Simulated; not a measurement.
# Cs2Hg2F6, LDA: a self-consistent calculation at fixed positions

Program: an electronic-structure code (development build), plane waves with its own PAW datasets. The cell is a known structure type with other elements put in, at an estimated volume, with no exact symmetry. It was generated, and needn't be a real material.

## Input

Lengths are in Å, energies in eV and positions fractional. Keys for the starting density, mixing and convergence are left out.

```yaml
crystal:
  lattice:
    - [9.1588465, -0.0048054, 0.02343152]
    - [-0.0024027, 4.5342317, 0.00187856]
    - [0.01171527, 0.00187856, 4.51338716]
  atoms:
    - { symbol: Cs, position: [0.993809, 0.00026, 0.965464] }
    - { symbol: Cs, position: [0.49815, 0.014962, 0.973597] }
    - { symbol: Hg, position: [0.245446, 0.478607, 0.492135] }
    - { symbol: Hg, position: [0.744176, 0.51753, 0.492416] }
    - { symbol: F, position: [0.004571, 0.515137, 0.486965] }
    - { symbol: F, position: [0.508293, 0.507431, 0.499407] }
    - { symbol: F, position: [0.253433, 0.030543, 0.518216] }
    - { symbol: F, position: [0.749411, 0.99578, 0.504099] }
    - { symbol: F, position: [0.239496, 0.504416, 0.997076] }
    - { symbol: F, position: [0.752062, 0.512689, 0.98758] }
kpoints:
  mp_grid: { grid: [2, 4, 4], shift: [0.0, 0.0, 0.0] }
magnetization:
  spin_polarized: true
scf:
  occupations: { method: fermi_dirac }
hamiltonian:
  pseudopotentials: { kind: paw }
  xc: lda
basis:
  ecutwfc: 420
```

## Result

- Free energy: -42820.0395 eV per cell, -4282.0039 eV per atom (its zero depends on the PAW datasets)
- Energy extrapolated to zero smearing: -42820.0345 eV per cell
- Valence electrons: 100
- k-points at the start of the run: 20
- Spin: collinear, with every site's spin moment under 0.01 μB

Electrons near each atom are the smooth valence density's integral over a sphere (radii in Å: Cs 1.40, Hg 1.40, F 0.96). The spheres may overlap, only waves up to 11 Å⁻¹ are summed, and the values aren't ionic charges.

| Atom | Electrons |
|---|---|
| Cs 1 | 6.67 |
| Cs 2 | 6.67 |
| Hg 3 | 18.54 |
| Hg 4 | 18.49 |
| F 5 | 6.63 |
| F 6 | 6.64 |
| F 7 | 6.67 |
| F 8 | 6.64 |
| F 9 | 6.63 |
| F 10 | 6.64 |

Long-wave Fourier components of the smooth valence density, as the integral over the cell of the density times exp(-iG·r), in electrons:

| h k l | d, Å | Re | Im |
|---|---|---|---|
| 1 0 0 | 9.159 | 0.24 | 0.39 |
| 2 0 0 | 4.579 | -33.7 | -2.99 |
| 0 1 0 | 4.534 | -33.6 | -0.34 |
| 0 0 1 | 4.513 | -33.9 | 1.45 |
| 1 -1 0 | 4.065 | 4.84 | -0.60 |
| 1 1 0 | 4.062 | -5.82 | 0.74 |
| 1 0 1 | 4.057 | 0.85 | -0.32 |
| 1 0 -1 | 4.040 | 0.63 | 0.17 |
| 2 -1 0 | 3.224 | 21.5 | 2.64 |
| 2 0 1 | 3.223 | 21.4 | 2.89 |
| 2 1 0 | 3.220 | 21.7 | 4.86 |
| 2 0 -1 | 3.206 | 21.7 | 1.41 |
| 0 1 1 | 3.200 | 21.5 | 3.99 |
| 0 1 -1 | 3.197 | 21.2 | -2.54 |

This state isn't known to be the ground state.
